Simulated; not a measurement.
# Au2Al4KCl, a composed functional: a self-consistent calculation at fixed positions

Program: an electronic-structure code (development build), plane waves with its own PAW datasets. The cell is a stack of two films. It was generated, and needn't be a real material.

## Input

Lengths are in Å, energies in eV and positions fractional. Keys for the starting density, mixing and convergence are left out.

```yaml
crystal:
  lattice:
    - [4.3234, -0.01009, 0.025298]
    - [2.170439, -3.759903, 0.024316]
    - [0.064398, -0.034293, 11.102594]
  atoms:
    - { symbol: Au, position: [0.142915, 0.15878, 0.154113] }
    - { symbol: Au, position: [0.463048, 0.498758, 0.434893] }
    - { symbol: Al, position: [0.488865, 0.480322, 0.224453] }
    - { symbol: Al, position: [0.843479, 0.858168, 0.521568] }
    - { symbol: Al, position: [0.839637, 0.794525, 0.074422] }
    - { symbol: Al, position: [0.182837, 0.149288, 0.373144] }
    - { symbol: K, position: [0.191655, 0.133386, 0.711538] }
    - { symbol: Cl, position: [0.493226, 0.506521, 0.874141] }
kpoints:
  mp_grid: { grid: [5, 5, 2], shift: [0.5, 0.5, 0.5] }
magnetization:
  spin_polarized: false
scf:
  occupations: { method: fermi_dirac }
  lower_state_search: "off"
hamiltonian:
  pseudopotentials: { kind: paw }
  xc: { exchange: r2scan, correlation: pbe }
basis:
  ecutwfc: 500
```

## Result

- Free energy: -31114.1885 eV per cell, -3889.2736 eV per atom (its zero depends on the PAW datasets)
- Energy extrapolated to zero smearing: -31114.1426 eV per cell
- Valence electrons: 66
- k-points at the start of the run: 25
- Spin: not polarised

Electrons near each atom are the smooth valence density's integral over a sphere (radii in Å: Au 1.40, Al 1.40, K 1.40, Cl 1.28). The spheres may overlap, only waves up to 11 Å⁻¹ are summed, and the values aren't ionic charges.

| Atom | Electrons |
|---|---|
| Au 1 | 18.15 |
| Au 2 | 18.23 |
| Al 3 | 2.33 |
| Al 4 | 2.05 |
| Al 5 | 1.85 |
| Al 6 | 2.32 |
| K 7 | 7.87 |
| Cl 8 | 6.22 |

Long-wave Fourier components of the smooth valence density, as its integral over the cell times exp(-iG·r), in electrons:

| h k l | d, Å | Re | Im |
|---|---|---|---|
| 0 0 1 | 11.102 | -5.43 | -14.7 |
| 0 0 2 | 5.551 | -0.15 | -1.56 |
| 0 1 0 | 3.755 | -6.52 | -15.3 |
| 1 1 0 | 3.754 | 10.5 | -14.2 |
| 1 0 0 | 3.739 | -6.89 | -19.2 |
| 0 0 3 | 3.701 | -17.9 | -17.7 |
| 1 1 1 | 3.571 | -14.7 | -10.0 |
| 0 1 1 | 3.563 | 5.92 | -4.25 |
| 1 0 1 | 3.551 | 7.69 | -3.87 |
| 0 1 -1 | 3.550 | 17.0 | -5.08 |
| 1 1 -1 | 3.542 | -5.99 | -7.24 |
| 1 0 -1 | 3.536 | 17.3 | 0.85 |
| 1 1 2 | 3.129 | -3.34 | 27.9 |
| 0 1 2 | 3.119 | -23.1 | -12.3 |

This state isn't known to be the ground state.
